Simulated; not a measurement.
# Cs2AgS6, a composed functional: a self-consistent calculation at fixed positions

Program: an electronic-structure code (development build), plane waves with its own PAW datasets. The cell is a known structure type with other elements put in, then strained and with its atoms displaced. It was generated, and needn't be a real material.

## Input

Lengths are in Å, energies in eV and positions fractional. Keys for the starting density, mixing and convergence are left out.

```yaml
crystal:
  lattice:
    - [-0.078074, 5.040775, 4.808507]
    - [4.695936, -0.050099, 4.780532]
    - [4.648481, 4.965346, -0.002645]
  atoms:
    - { symbol: Cs, position: [0.262042, 0.247189, 0.248373] }
    - { symbol: Cs, position: [0.743279, 0.76046, 0.745046] }
    - { symbol: Ag, position: [0.00775, 0.994957, 0.006148] }
    - { symbol: S, position: [0.760813, 0.236981, 0.239453] }
    - { symbol: S, position: [0.233743, 0.76253, 0.222618] }
    - { symbol: S, position: [0.236036, 0.774422, 0.767243] }
    - { symbol: S, position: [0.760895, 0.264725, 0.730465] }
    - { symbol: S, position: [0.245501, 0.246741, 0.742914] }
    - { symbol: S, position: [0.75628, 0.754303, 0.232775] }
kpoints:
  mp_grid: { grid: [3, 3, 3], shift: [0.5, 0.0, 0.5] }
magnetization:
  spin_polarized: false
scf:
  occupations: { method: gaussian, width: 0.1576 }
  lower_state_search: "off"
hamiltonian:
  pseudopotentials: { kind: paw }
  xc: { exchange: { rpbe: 0.32, slater: 0.68 }, correlation: lda }
basis:
  ecutwfc: 420
```

## Result

- Free energy: -23997.7421 eV per cell, -2666.4158 eV per atom (its zero depends on the PAW datasets)
- Energy extrapolated to zero smearing: -23997.6708 eV per cell
- Valence electrons: 73
- k-points at the start of the run: 14
- Spin: not polarised

Electrons near each atom are the smooth valence density's integral over a sphere (radii in Å: Cs 1.40, Ag 1.40, S 1.32). The spheres may overlap, only waves up to 11 Å⁻¹ are summed, and the values aren't ionic charges.

| Atom | Electrons |
|---|---|
| Cs 1 | 6.73 |
| Cs 2 | 6.73 |
| Ag 3 | 18.79 |
| S 4 | 5.12 |
| S 5 | 5.16 |
| S 6 | 5.19 |
| S 7 | 4.96 |
| S 8 | 5.05 |
| S 9 | 5.04 |

Long-wave Fourier components of the smooth valence density, as its integral over the cell times exp(-iG·r), in electrons:

| h k l | d, Å | Re | Im |
|---|---|---|---|
| 1 0 0 | 5.657 | 17.7 | -0.76 |
| 0 1 0 | 5.614 | 18.3 | 0.46 |
| 0 0 1 | 5.543 | 17.7 | -0.60 |
| 1 1 1 | 5.537 | 19.3 | -0.88 |
| 1 0 1 | 5.027 | 13.2 | -2.38 |
| 1 1 0 | 4.796 | 13.0 | -0.54 |
| 0 1 1 | 4.710 | 13.2 | 1.55 |
| 1 -1 0 | 3.482 | 15.1 | -2.02 |
| 2 1 1 | 3.479 | 15.1 | -2.96 |
| 0 1 -1 | 3.461 | 15.1 | 2.52 |
| 1 1 2 | 3.394 | 14.9 | -1.37 |
| 1 0 -1 | 3.371 | 14.7 | -0.89 |
| 1 2 1 | 3.350 | 14.7 | -0.58 |
| 2 0 1 | 3.028 | 12.8 | -1.83 |

This state isn't known to be the ground state.
